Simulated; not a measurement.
# Au4Sc4N2Ti2I2, PBE: a self-consistent calculation at fixed positions

Program: an electronic-structure code (development build), plane waves with its own PAW datasets. The cell is a stack of two films. It was generated, and needn't be a real material.

## Input

Lengths are in Å, energies in eV and positions fractional. Keys for the starting density, mixing and convergence are left out.

```yaml
crystal:
  lattice:
    - [3.68793, 0.01338, 0.02986]
    - [0.0126, 3.420103, -0.038484]
    - [0.186774, -0.255638, 23.113737]
  atoms:
    - { symbol: Au, position: [0.376521, 0.993765, 0.100231] }
    - { symbol: Au, position: [0.356537, 0.981586, 0.231863] }
    - { symbol: Au, position: [0.36448, 0.997235, 0.36207] }
    - { symbol: Au, position: [0.37236, 0.985078, 0.499604] }
    - { symbol: Sc, position: [0.87736, 0.478271, 0.030975] }
    - { symbol: Sc, position: [0.872677, 0.484199, 0.166815] }
    - { symbol: Sc, position: [0.865956, 0.508209, 0.296532] }
    - { symbol: Sc, position: [0.886417, 0.496015, 0.4278] }
    - { symbol: "N", position: [0.465115, 0.39077, 0.614608] }
    - { symbol: "N", position: [0.965077, 0.885564, 0.638978] }
    - { symbol: Ti, position: [0.468891, 0.867358, 0.66054] }
    - { symbol: Ti, position: [0.977868, 0.365007, 0.589044] }
    - { symbol: I, position: [0.442668, 0.380951, 0.763531] }
    - { symbol: I, position: [0.964701, 0.871309, 0.924791] }
kpoints:
  mp_grid: { grid: [5, 5, 1], shift: [0.5, 0.0, 0.0] }
magnetization:
  spin_polarized: false
scf:
  occupations: { method: fermi_dirac, width: 0.0575 }
  lower_state_search: "off"
hamiltonian:
  pseudopotentials: { kind: paw }
  xc: pbe
basis:
  ecutwfc: 420
```

## Result

- Free energy: -81945.0822 eV per cell, -5853.2202 eV per atom (its zero depends on the PAW datasets)
- Energy extrapolated to zero smearing: -81945.0338 eV per cell
- Valence electrons: 188
- k-points at the start of the run: 13
- Spin: not polarised

Electrons near each atom are the smooth valence density's integral over a sphere (radii in Å: Au 1.40, Sc 1.40, N 1.02, Ti 1.40, I 1.40). The spheres may overlap, only waves up to 11 Å⁻¹ are summed, and the values aren't ionic charges.

| Atom | Electrons |
|---|---|
| Au 1 | 17.91 |
| Au 2 | 17.95 |
| Au 3 | 17.94 |
| Au 4 | 17.79 |
| Sc 5 | 9.41 |
| Sc 6 | 9.54 |
| Sc 7 | 9.56 |
| Sc 8 | 9.45 |
| N 9 | 5.09 |
| N 10 | 5.07 |
| Ti 11 | 11.76 |
| Ti 12 | 11.55 |
| I 13 | 15.12 |
| I 14 | 15.11 |

Long-wave Fourier components of the smooth valence density, as its integral over the cell times exp(-iG·r), in electrons:

| h k l | d, Å | Re | Im |
|---|---|---|---|
| 0 0 1 | 23.107 | -17.4 | -23.0 |
| 0 0 2 | 11.553 | -1.46 | -16.7 |
| 0 0 3 | 7.702 | 7.13 | 0.63 |
| 0 0 4 | 5.777 | -6.65 | 3.74 |
| 0 0 5 | 4.621 | -3.74 | 4.22 |
| 0 0 6 | 3.851 | -18.5 | 11.4 |
| 1 0 0 | 3.688 | -15.3 | -21.8 |
| 1 0 1 | 3.651 | 7.22 | 11.8 |
| 1 0 -1 | 3.632 | 22.3 | 10.5 |
| 1 0 2 | 3.530 | 18.4 | 16.2 |
| 1 0 -2 | 3.496 | 25.0 | -3.91 |
| 0 1 0 | 3.419 | 23.7 | 2.52 |
| 0 1 -1 | 3.394 | -6.34 | 22.7 |
| 0 1 1 | 3.372 | 0.16 | -9.25 |

This state isn't known to be the ground state.
